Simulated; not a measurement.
# Ag2Cd4Ga2S8, r2SCAN: a self-consistent calculation at fixed positions

Program: an electronic-structure code (development build), plane waves with its own PAW datasets. The cell is a known structure type with other elements put in, at an estimated volume, with no exact symmetry. It was generated, and needn't be a real material.

## Input

Lengths are in Å, energies in eV and positions fractional. Keys for the starting density, mixing and convergence are left out.

```yaml
crystal:
  lattice:
    - [8.50746682, 0.13528719, -0.05859718]
    - [0.11534047, 6.72337571, -0.17539465]
    - [-0.04752405, -0.16685165, 6.79976326]
  atoms:
    - { symbol: Ag, position: [0.000381, 0.373862, 0.485649] }
    - { symbol: Ag, position: [0.49561, 0.66855, 0.972366] }
    - { symbol: Cd, position: [0.23582, 0.810534, 0.514704] }
    - { symbol: Cd, position: [0.245497, 0.190939, 0.012075] }
    - { symbol: Cd, position: [0.726414, 0.820308, 0.505994] }
    - { symbol: Cd, position: [0.728699, 0.196923, 0.062764] }
    - { symbol: Ga, position: [0.497858, 0.325144, 0.521826] }
    - { symbol: Ga, position: [0.009451, 0.683935, 0.023415] }
    - { symbol: S, position: [0.255544, 0.168968, 0.398038] }
    - { symbol: S, position: [0.250781, 0.836651, 0.90554] }
    - { symbol: S, position: [0.752258, 0.196675, 0.393882] }
    - { symbol: S, position: [0.7443, 0.84348, 0.892581] }
    - { symbol: S, position: [0.981275, 0.675222, 0.341522] }
    - { symbol: S, position: [0.501549, 0.338803, 0.843823] }
    - { symbol: S, position: [0.514032, 0.64564, 0.385486] }
    - { symbol: S, position: [0.001451, 0.34075, 0.890014] }
kpoints:
  mp_grid: { grid: [2, 3, 3], shift: [0.5, 0.5, 0.0] }
magnetization:
  spin_polarized: false
scf:
  occupations: { method: fermi_dirac }
  lower_state_search: "off"
hamiltonian:
  pseudopotentials: { kind: paw }
  xc: r2scan
basis:
  ecutwfc: 500
```

## Result

- Free energy: -63116.6808 eV per cell, -3944.7925 eV per atom (its zero depends on the PAW datasets)
- Energy extrapolated to zero smearing: -63116.6807 eV per cell
- Valence electrons: 192
- k-points at the start of the run: 9
- Spin: not polarised

Electrons near each atom are the smooth valence density's integral over a sphere (radii in Å: Ag 1.40, Cd 1.40, Ga 1.40, S 1.32). The spheres may overlap, only waves up to 11 Å⁻¹ are summed, and the values aren't ionic charges.

| Atom | Electrons |
|---|---|
| Ag 1 | 18.14 |
| Ag 2 | 18.19 |
| Cd 3 | 18.59 |
| Cd 4 | 18.74 |
| Cd 5 | 18.76 |
| Cd 6 | 18.79 |
| Ga 7 | 12.07 |
| Ga 8 | 11.97 |
| S 9 | 5.31 |
| S 10 | 5.39 |
| S 11 | 5.46 |
| S 12 | 5.28 |
| S 13 | 5.53 |
| S 14 | 5.49 |
| S 15 | 5.39 |
| S 16 | 5.30 |

Long-wave Fourier components of the smooth valence density, as the integral over the cell of the density times exp(-iG·r), in electrons:

| h k l | d, Å | Re | Im |
|---|---|---|---|
| 1 0 0 | 8.503 | -3.44 | -0.55 |
| 0 0 1 | 6.793 | -1.23 | -4.93 |
| 0 1 0 | 6.714 | -4.97 | 1.53 |
| 1 1 0 | 5.355 | -2.44 | -4.98 |
| 1 0 -1 | 5.340 | -15.8 | 5.36 |
| 1 0 1 | 5.275 | -2.44 | -11.4 |
| 1 -1 0 | 5.188 | -4.50 | 4.49 |
| 0 1 -1 | 4.900 | 10.9 | -12.2 |
| 0 1 1 | 4.660 | -5.34 | -15.0 |
| 1 1 -1 | 4.307 | 4.48 | -1.25 |
| 2 0 0 | 4.252 | -11.4 | -12.6 |
| 1 -1 1 | 4.186 | 6.10 | 7.37 |
| 1 1 1 | 4.111 | 11.1 | -0.52 |
| 1 -1 -1 | 4.062 | 9.08 | -8.14 |

This state isn't known to be the ground state.
